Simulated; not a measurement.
# Lu4In4Rh4, r2SCAN: a self-consistent calculation at fixed positions

Program: an electronic-structure code (development build), plane waves with its own PAW datasets. The cell is a slab in vacuum. It was generated, and needn't be a real material.

## Input

Lengths are in Å, energies in eV and positions fractional. Keys for the starting density, mixing and convergence are left out.

```yaml
crystal:
  lattice:
    - [4.250317, 0.0, 0.0]
    - [0.079228, -8.508484, 0.0]
    - [0.0, 0.0, 23.28842002]
  atoms:
    - { symbol: Lu, position: [0.750187, 0.812865, 0.41787671] }
    - { symbol: Lu, position: [0.268567, 0.326877, 0.55064367] }
    - { symbol: Lu, position: [0.754546, 0.682754, 0.5721005] }
    - { symbol: Lu, position: [0.249679, 0.178376, 0.39921719] }
    - { symbol: In, position: [0.762896, 0.448338, 0.45047006] }
    - { symbol: In, position: [0.266524, 0.934584, 0.51335218] }
    - { symbol: In, position: [0.785702, 0.045127, 0.60264349] }
    - { symbol: In, position: [0.259359, 0.560279, 0.36498827] }
    - { symbol: Rh, position: [0.759169, 0.364595, 0.63501174] }
    - { symbol: Rh, position: [0.278276, 0.873499, 0.63403496] }
    - { symbol: Rh, position: [0.734282, 0.133801, 0.48646286] }
    - { symbol: Rh, position: [0.24003, 0.64127, 0.48657305] }
kpoints:
  mp_grid: { grid: [4, 2, 1], shift: [0.0, 0.0, 0.0] }
magnetization:
  spin_polarized: false
scf:
  occupations: { method: fermi_dirac }
  lower_state_search: "off"
hamiltonian:
  pseudopotentials: { kind: paw }
  xc: r2scan
efield:
  axis: 3
  dipole_correction: true
  amplitude: -0.194
basis:
  ecutwfc: 500
```

## Result

- Free energy: -107084.1862 eV per cell, -8923.6822 eV per atom (its zero depends on the PAW datasets)
- Energy extrapolated to zero smearing: -107084.0582 eV per cell
- Valence electrons: 220
- k-points at the start of the run: 6
- Spin: not polarised

Electrons near each atom are the smooth valence density's integral over a sphere (radii in Å: Lu 1.40, In 1.40, Rh 1.40). The spheres may overlap, only waves up to 11 Å⁻¹ are summed, and the values aren't ionic charges.

| Atom | Electrons |
|---|---|
| Lu 1 | 22.71 |
| Lu 2 | 22.77 |
| Lu 3 | 22.76 |
| Lu 4 | 22.68 |
| In 5 | 11.56 |
| In 6 | 11.66 |
| In 7 | 11.55 |
| In 8 | 11.42 |
| Rh 9 | 16.04 |
| Rh 10 | 16.12 |
| Rh 11 | 16.29 |
| Rh 12 | 16.37 |

Long-wave Fourier components of the smooth valence density, as its integral over the cell times exp(-iG·r), in electrons:

| h k l | d, Å | Re | Im |
|---|---|---|---|
| 0 0 1 | 23.288 | -187 | 9.41 |
| 0 0 2 | 11.644 | 107 | -11.3 |
| 0 1 0 | 8.508 | -0.17 | 3.12 |
| 0 1 1 | 7.992 | -0.30 | -0.85 |
| 0 1 -1 | 7.992 | 0.27 | -4.78 |
| 0 0 3 | 7.763 | -20.7 | 4.47 |
| 0 1 2 | 6.870 | 0.51 | 2.68 |
| 0 1 -2 | 6.870 | -1.01 | 1.31 |
| 0 0 4 | 5.822 | -34.1 | 4.79 |
| 0 1 3 | 5.735 | 1.55 | -8.73 |
| 0 1 -3 | 5.735 | 2.96 | 7.31 |
| 0 1 4 | 4.805 | -6.66 | 14.0 |
| 0 1 -4 | 4.805 | -4.30 | -16.4 |
| 0 0 5 | 4.658 | 45.2 | -8.01 |

This state isn't known to be the ground state.
